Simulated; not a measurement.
# RuEr, PBE: a self-consistent calculation at fixed positions

Program: an electronic-structure code (development build), plane waves with its own PAW datasets. The system is an isolated atom, molecule or cluster in a periodic box.

## Input

Lengths are in Å, energies in eV and positions fractional. Keys for the starting density, mixing and convergence are left out.

```yaml
crystal:
  lattice:
    - [8.770231, 0.0, 0.0]
    - [0.0, 7.906316, 0.0]
    - [0.0, 0.0, 7.738184]
  atoms:
    - { symbol: Ru, position: [0.351367, 0.405983, 0.962716] }
    - { symbol: Er, position: [0.066399, 0.578837, 0.847695] }
kpoints:
  mp_grid: { grid: [1, 1, 1], shift: [0.0, 0.0, 0.0] }
magnetization:
  spin_polarized: false
scf:
  occupations: { method: fermi_dirac }
  lower_state_search: "off"
hamiltonian:
  pseudopotentials: { kind: paw }
  xc: pbe
basis:
  ecutwfc: 420
```

## Result

- Free energy: -17957.2714 eV per cell, -8978.6357 eV per atom (its zero depends on the PAW datasets)
- Energy extrapolated to zero smearing: -17956.7874 eV per cell
- Valence electrons: 38
- k-points at the start of the run: 1
- Spin: not polarised

Electrons near each atom are the smooth valence density's integral over a sphere (radii in Å: Ru 1.40, Er 1.40). The spheres may overlap, only waves up to 11 Å⁻¹ are summed, and the values aren't ionic charges.

| Atom | Electrons |
|---|---|
| Ru 1 | 14.66 |
| Er 2 | 19.93 |

Long-wave Fourier components of the smooth valence density, as its integral over the cell times exp(-iG·r), in electrons:

| h k l | d, Å | Re | Im |
|---|---|---|---|
| 1 0 0 | 8.770 | 9.65 | -20.6 |
| 0 1 0 | 7.906 | -30.1 | 1.26 |
| 0 0 1 | 7.738 | 26.0 | 19.9 |
| 1 1 0 | 5.872 | -11.1 | 29.0 |
| 1 -1 0 | 5.872 | -5.88 | 3.60 |
| 1 0 1 | 5.803 | 11.1 | -3.22 |
| 1 0 -1 | 5.803 | -6.89 | -27.6 |
| 0 1 1 | 5.530 | -26.1 | -18.4 |
| 0 1 -1 | 5.530 | -15.2 | 14.0 |
| 1 1 1 | 4.678 | -20.4 | 11.8 |
| 1 1 -1 | 4.678 | 8.84 | 29.5 |
| 1 -1 1 | 4.678 | 1.40 | -8.03 |
| 1 -1 -1 | 4.678 | 1.35 | 15.4 |
| 2 0 0 | 4.385 | 7.79 | -1.16 |

This state isn't known to be the ground state.
